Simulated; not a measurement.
# Al2Rb2I6, a composed functional: a self-consistent calculation at fixed positions

Program: an electronic-structure code (development build), plane waves with its own PAW datasets. The cell is a known structure type with other elements put in, at an estimated volume. It was generated, and needn't be a real material.

## Input

Lengths are in Å, energies in eV and positions fractional. Keys for the starting density, mixing and convergence are left out.

```yaml
crystal:
  lattice:
    - [7.970985, 0.0, 0.0]
    - [-3.985492, 6.90308, 0.0]
    - [0.0, 0.0, 6.75726]
  atoms:
    - { symbol: Al, position: [0.0, 0.0, 0.0] }
    - { symbol: Al, position: [0.0, 0.0, 0.5] }
    - { symbol: Rb, position: [0.3333, 0.6667, 0.75] }
    - { symbol: Rb, position: [0.6666, 0.3333, 0.25] }
    - { symbol: I, position: [0.1666, 0.3332, 0.25] }
    - { symbol: I, position: [0.8334, 0.1666, 0.75] }
    - { symbol: I, position: [0.6668, 0.8334, 0.25] }
    - { symbol: I, position: [0.8334, 0.6668, 0.75] }
    - { symbol: I, position: [0.1666, 0.8334, 0.25] }
    - { symbol: I, position: [0.3332, 0.1666, 0.75] }
kpoints:
  mp_grid: { grid: [3, 3, 3], shift: [0.0, 0.0, 0.0] }
magnetization:
  spin_polarized: false
scf:
  occupations: { method: fermi_dirac }
  lower_state_search: "off"
hamiltonian:
  pseudopotentials: { kind: paw }
  xc: { exchange: rpw86, correlation: lda }
basis:
  ecutwfc: 420
```

## Result

- Free energy: -53581.9197 eV per cell, -5358.1920 eV per atom (its zero depends on the PAW datasets)
- Energy extrapolated to zero smearing: -53581.8926 eV per cell
- Valence electrons: 126
- k-points at the start of the run: 8
- Spin: not polarised

Electrons near each atom are the smooth valence density's integral over a sphere (radii in Å: Al 1.40, Rb 1.40, I 1.40). The spheres may overlap, only waves up to 11 Å⁻¹ are summed, and the values aren't ionic charges.

| Atom | Electrons |
|---|---|
| Al 1 | 1.95 |
| Al 2 | 1.95 |
| Rb 3 | 7.43 |
| Rb 4 | 7.43 |
| I 5 | 15.17 |
| I 6 | 15.17 |
| I 7 | 15.17 |
| I 8 | 15.17 |
| I 9 | 15.17 |
| I 10 | 15.17 |

Long-wave Fourier components of the smooth valence density, as its integral over the cell times exp(-iG·r), in electrons:

| h k l | d, Å | Re | Im |
|---|---|---|---|
| 0 1 0 | 6.903 | 12.1 | 0.00 |
| 1 0 0 | 6.903 | 12.1 | 0.00 |
| 1 -1 0 | 6.903 | 12.1 | 0.00 |
| 0 1 1 | 4.829 | 12.7 | 0.00 |
| 0 1 -1 | 4.829 | -12.7 | 0.00 |
| 1 0 1 | 4.829 | -12.7 | 0.00 |
| 1 0 -1 | 4.829 | 12.7 | 0.00 |
| 1 -1 1 | 4.829 | 12.7 | 0.00 |
| 1 -1 -1 | 4.829 | -12.7 | 0.00 |
| 1 1 0 | 3.986 | -11.8 | 0.00 |
| 1 -2 0 | 3.986 | -11.8 | 0.00 |
| 2 -1 0 | 3.986 | -11.8 | 0.01 |
| 0 2 0 | 3.451 | -37.2 | 0.00 |
| 2 0 0 | 3.451 | -37.2 | 0.00 |

This state isn't known to be the ground state.
